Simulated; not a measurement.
# NbW, a composed functional +U: a self-consistent calculation at fixed positions

Program: an electronic-structure code (development build), plane waves with its own PAW datasets. The cell is a known structure type with other elements put in, at an estimated volume. It was generated, and needn't be a real material.

## Input

Lengths are in Å, energies in eV and positions fractional. Keys for the starting density, mixing and convergence are left out.

```yaml
crystal:
  lattice:
    - [0.0, 2.45690726, 2.45690726]
    - [2.45690726, 0.0, 2.45690726]
    - [2.45690726, 2.45690726, 0.0]
  atoms:
    - { symbol: Nb, position: [0.0, 0.0, 0.0] }
    - { symbol: W, position: [0.5, 0.5, 0.5] }
kpoints:
  mp_grid: { grid: [6, 6, 6], shift: [0.0, 0.0, 0.0] }
magnetization:
  spin_polarized: false
scf:
  occupations: { method: fermi_dirac }
  lower_state_search: "off"
hamiltonian:
  pseudopotentials: { kind: paw }
  xc: { exchange: { pbe: 0.16, slater: 0.84 }, correlation: pbesol }
  hubbard:
    projectors: all-electron-ortho-atomic
    sites: [{ species: W, l: d, u_eff: 1.94 }]
basis:
  ecutwfc: 420
```

## Result

- Free energy: -14537.0239 eV per cell, -7268.5120 eV per atom (its zero depends on the PAW datasets)
- Energy extrapolated to zero smearing: -14537.0111 eV per cell
- Valence electrons: 27
- k-points at the start of the run: 16
- Spin: not polarised

Electrons near each atom are the smooth valence density's integral over a sphere (radii in Å: Nb 1.40, W 1.40). The spheres may overlap, only waves up to 11 Å⁻¹ are summed, and the values aren't ionic charges.

| Atom | Electrons |
|---|---|
| Nb 1 | 12.43 |
| W 2 | 13.29 |

Eigenvalues of the Hubbard occupation matrices (for one spin):

- W 2 5d: 0.46 0.46 0.46 0.61 0.61

Long-wave Fourier components of the smooth valence density, as its integral over the cell times exp(-iG·r), in electrons:

| h k l | d, Å | Re | Im |
|---|---|---|---|
| 0 0 1 | 2.837 | -0.48 | 0.00 |
| 0 1 0 | 2.837 | -0.48 | 0.00 |
| 1 0 0 | 2.837 | -0.48 | 0.00 |
| 1 1 1 | 2.837 | -0.48 | 0.00 |
| 0 1 1 | 2.457 | 10.9 | 0.00 |
| 1 0 1 | 2.457 | 10.9 | 0.00 |
| 1 1 0 | 2.457 | 10.9 | 0.00 |
| 1 2 1 | 1.737 | 5.52 | 0.00 |
| 2 1 1 | 1.737 | 5.52 | 0.00 |
| 0 1 -1 | 1.737 | 5.52 | 0.00 |
| 1 0 -1 | 1.737 | 5.52 | 0.00 |
| 1 1 2 | 1.737 | 5.52 | 0.00 |
| 1 -1 0 | 1.737 | 5.52 | 0.00 |
| 0 0 2 | 1.419 | 2.75 | 0.00 |

This state isn't known to be the ground state.
